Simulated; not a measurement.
# SiGeErPd2, PBE: a self-consistent calculation at fixed positions

Program: an electronic-structure code (development build), plane waves with its own PAW datasets. The cell is a crystal's, with a point defect. It was generated, and needn't be a real material.

## Input

Lengths are in Å, energies in eV and positions fractional. Keys for the starting density, mixing and convergence are left out.

```yaml
crystal:
  lattice:
    - [0.035608, 4.173934, -0.001777]
    - [4.185362, 0.035608, 0.01294]
    - [2.094826, 2.106921, -5.076912]
  atoms:
    - { symbol: Si, position: [0.396559, 0.374087, 0.225594] }
    - { symbol: Ge, position: [0.643924, 0.607059, 0.793354] }
    - { symbol: Er, position: [0.024133, 0.996098, 0.975972] }
    - { symbol: Pd, position: [0.797972, 0.236625, 0.473778] }
    - { symbol: Pd, position: [0.251456, 0.753116, 0.504466] }
kpoints:
  mp_grid: { grid: [5, 5, 4], shift: [0.5, 0.0, 0.5] }
magnetization:
  spin_polarized: false
scf:
  occupations: { method: fermi_dirac }
  lower_state_search: "off"
hamiltonian:
  pseudopotentials: { kind: paw }
  xc: pbe
basis:
  ecutwfc: 420
```

## Result

- Free energy: -30966.2327 eV per cell, -6193.2465 eV per atom (its zero depends on the PAW datasets)
- Energy extrapolated to zero smearing: -30965.9262 eV per cell
- Valence electrons: 76
- k-points at the start of the run: 50
- Spin: not polarised

Electrons near each atom are the smooth valence density's integral over a sphere (radii in Å: Si 1.40, Ge 1.40, Er 1.40, Pd 1.40). The spheres may overlap, only waves up to 11 Å⁻¹ are summed, and the values aren't ionic charges.

| Atom | Electrons |
|---|---|
| Si 1 | 3.75 |
| Ge 2 | 13.37 |
| Er 3 | 19.98 |
| Pd 4 | 17.46 |
| Pd 5 | 17.45 |

Long-wave Fourier components of the smooth valence density, as its integral over the cell times exp(-iG·r), in electrons:

| h k l | d, Å | Re | Im |
|---|---|---|---|
| 0 0 1 | 5.082 | -8.43 | 9.74 |
| 0 1 0 | 3.878 | 8.21 | 5.98 |
| 1 0 1 | 3.862 | 3.85 | -2.81 |
| 0 1 1 | 3.861 | 1.97 | -2.83 |
| 1 0 0 | 3.860 | 12.2 | 4.36 |
| 1 1 1 | 2.981 | 1.64 | -1.00 |
| 1 -1 0 | 2.930 | 2.33 | -0.66 |
| 0 1 -1 | 2.641 | 18.0 | 5.97 |
| 1 0 2 | 2.632 | 13.5 | -6.28 |
| 1 0 -1 | 2.629 | 13.3 | 3.78 |
| 0 1 2 | 2.625 | 20.8 | -2.67 |
| 1 1 0 | 2.575 | 33.0 | -12.3 |
| 1 1 2 | 2.567 | 37.6 | 9.42 |
| 1 -1 1 | 2.544 | 36.9 | 4.37 |

This state isn't known to be the ground state.
